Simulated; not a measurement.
# Au3LuB, PBE: a self-consistent calculation at fixed positions

Program: an electronic-structure code (development build), plane waves with its own PAW datasets. The cell is a known structure type with other elements put in, at an estimated volume. It was generated, and needn't be a real material.

## Input

Lengths are in Å, energies in eV and positions fractional. Keys for the starting density, mixing and convergence are left out.

```yaml
crystal:
  lattice:
    - [4.249088, 0.0, 0.0]
    - [0.0, 4.249088, 0.0]
    - [0.0, 0.0, 4.249088]
  atoms:
    - { symbol: Au, position: [0.0, 0.5, 0.5] }
    - { symbol: Au, position: [0.5, 0.0, 0.5] }
    - { symbol: Au, position: [0.5, 0.5, 0.0] }
    - { symbol: Lu, position: [0.0, 0.0, 0.0] }
    - { symbol: B, position: [0.5, 0.5, 0.5] }
kpoints:
  mp_grid: { grid: [4, 4, 4], shift: [0.0, 0.0, 0.0] }
magnetization:
  spin_polarized: false
scf:
  occupations: { method: fermi_dirac, width: 0.0218 }
  lower_state_search: "off"
hamiltonian:
  pseudopotentials: { kind: paw }
  xc: pbe
basis:
  ecutwfc: 420
```

## Result

- Free energy: -54336.2280 eV per cell, -10867.2456 eV per atom (its zero depends on the PAW datasets)
- Energy extrapolated to zero smearing: -54336.2268 eV per cell
- Valence electrons: 85
- k-points at the start of the run: 10
- Spin: not polarised

Electrons near each atom are the smooth valence density's integral over a sphere (radii in Å: Au 1.40, Lu 1.40, B 1.15). The spheres may overlap, only waves up to 11 Å⁻¹ are summed, and the values aren't ionic charges.

| Atom | Electrons |
|---|---|
| Au 1 | 18.20 |
| Au 2 | 18.20 |
| Au 3 | 18.20 |
| Lu 4 | 22.91 |
| B 5 | 3.47 |

Long-wave Fourier components of the smooth valence density, as its integral over the cell times exp(-iG·r), in electrons:

| h k l | d, Å | Re | Im |
|---|---|---|---|
| 0 0 1 | 4.249 | 3.42 | 0.00 |
| 0 1 0 | 4.249 | 3.42 | 0.00 |
| 1 0 0 | 4.249 | 3.42 | 0.00 |
| 0 1 1 | 3.005 | 6.80 | 0.00 |
| 0 1 -1 | 3.005 | 6.80 | 0.00 |
| 1 0 1 | 3.005 | 6.80 | 0.00 |
| 1 0 -1 | 3.005 | 6.80 | 0.00 |
| 1 1 0 | 3.005 | 6.80 | 0.00 |
| 1 -1 0 | 3.005 | 6.80 | 0.00 |
| 1 1 1 | 2.453 | 42.4 | 0.00 |
| 1 1 -1 | 2.453 | 42.4 | 0.00 |
| 1 -1 1 | 2.453 | 42.4 | 0.00 |
| 1 -1 -1 | 2.453 | 42.4 | 0.00 |
| 0 0 2 | 2.124 | 37.2 | 0.00 |

This state isn't known to be the ground state.
